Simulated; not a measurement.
# Rb4P6, r2SCAN: a self-consistent calculation at fixed positions

Program: an electronic-structure code (development build), plane waves with its own PAW datasets. The cell matches entry 1539581 of the Crystallography Open Database, at 1.032 times its volume per atom.

## Input

Lengths are in Å, energies in eV and positions fractional. Keys for the starting density, mixing and convergence are left out.

```yaml
crystal:
  lattice:
    - [-4.870773, 0.0, 4.551983]
    - [4.870773, 0.0, 4.551983]
    - [0.0, 7.390783, 4.551983]
  atoms:
    - { symbol: Rb, position: [0.718, 0.282, 0.0] }
    - { symbol: Rb, position: [0.282, 0.718, 0.0] }
    - { symbol: Rb, position: [0.75, 0.25, 0.5] }
    - { symbol: Rb, position: [0.25, 0.75, 0.5] }
    - { symbol: P, position: [0.1333, 0.1333, 0.147] }
    - { symbol: P, position: [0.2803, 0.2803, 0.853] }
    - { symbol: P, position: [0.8667, 0.8667, 0.853] }
    - { symbol: P, position: [0.7197, 0.7197, 0.147] }
    - { symbol: P, position: [0.8519, 0.8519, 0.2962] }
    - { symbol: P, position: [0.1481, 0.1481, 0.7038] }
kpoints:
  mp_grid: { grid: [3, 3, 3], shift: [0.5, 0.5, 0.0] }
magnetization:
  spin_polarized: false
scf:
  occupations: { method: methfessel_paxton, width: 0.0411 }
  lower_state_search: "off"
hamiltonian:
  pseudopotentials: { kind: paw }
  xc: r2scan
basis:
  ecutwfc: 500
```

## Result

- Free energy: -17672.6555 eV per cell, -1767.2656 eV per atom (its zero depends on the PAW datasets)
- Energy extrapolated to zero smearing: -17672.6555 eV per cell
- Valence electrons: 66
- k-points at the start of the run: 8
- Spin: not polarised

Electrons near each atom are the smooth valence density's integral over a sphere (radii in Å: Rb 1.40, P 1.39). The spheres may overlap, only waves up to 11 Å⁻¹ are summed, and the values aren't ionic charges.

| Atom | Electrons |
|---|---|
| Rb 1 | 7.47 |
| Rb 2 | 7.47 |
| Rb 3 | 7.46 |
| Rb 4 | 7.46 |
| P 5 | 4.67 |
| P 6 | 4.67 |
| P 7 | 4.67 |
| P 8 | 4.67 |
| P 9 | 4.65 |
| P 10 | 4.65 |

Long-wave Fourier components of the smooth valence density, as its integral over the cell times exp(-iG·r), in electrons:

| h k l | d, Å | Re | Im |
|---|---|---|---|
| 0 0 1 | 7.391 | 7.96 | 0.00 |
| 0 1 0 | 6.066 | 5.69 | 0.00 |
| 0 1 1 | 6.066 | 5.69 | 0.00 |
| 1 0 0 | 6.066 | 5.69 | 0.00 |
| 1 0 1 | 6.066 | 5.69 | 0.00 |
| 1 -1 0 | 4.871 | -3.94 | 0.00 |
| 1 1 1 | 4.552 | -4.87 | 0.00 |
| 1 -1 1 | 4.067 | 5.98 | 0.00 |
| 1 -1 -1 | 4.067 | 5.98 | 0.00 |
| 0 1 2 | 3.959 | -7.00 | 0.00 |
| 0 1 -1 | 3.959 | -7.00 | 0.00 |
| 1 0 2 | 3.959 | -7.00 | 0.00 |
| 1 0 -1 | 3.959 | -7.00 | 0.00 |
| 1 1 0 | 3.876 | 14.2 | 0.00 |

This state isn't known to be the ground state.
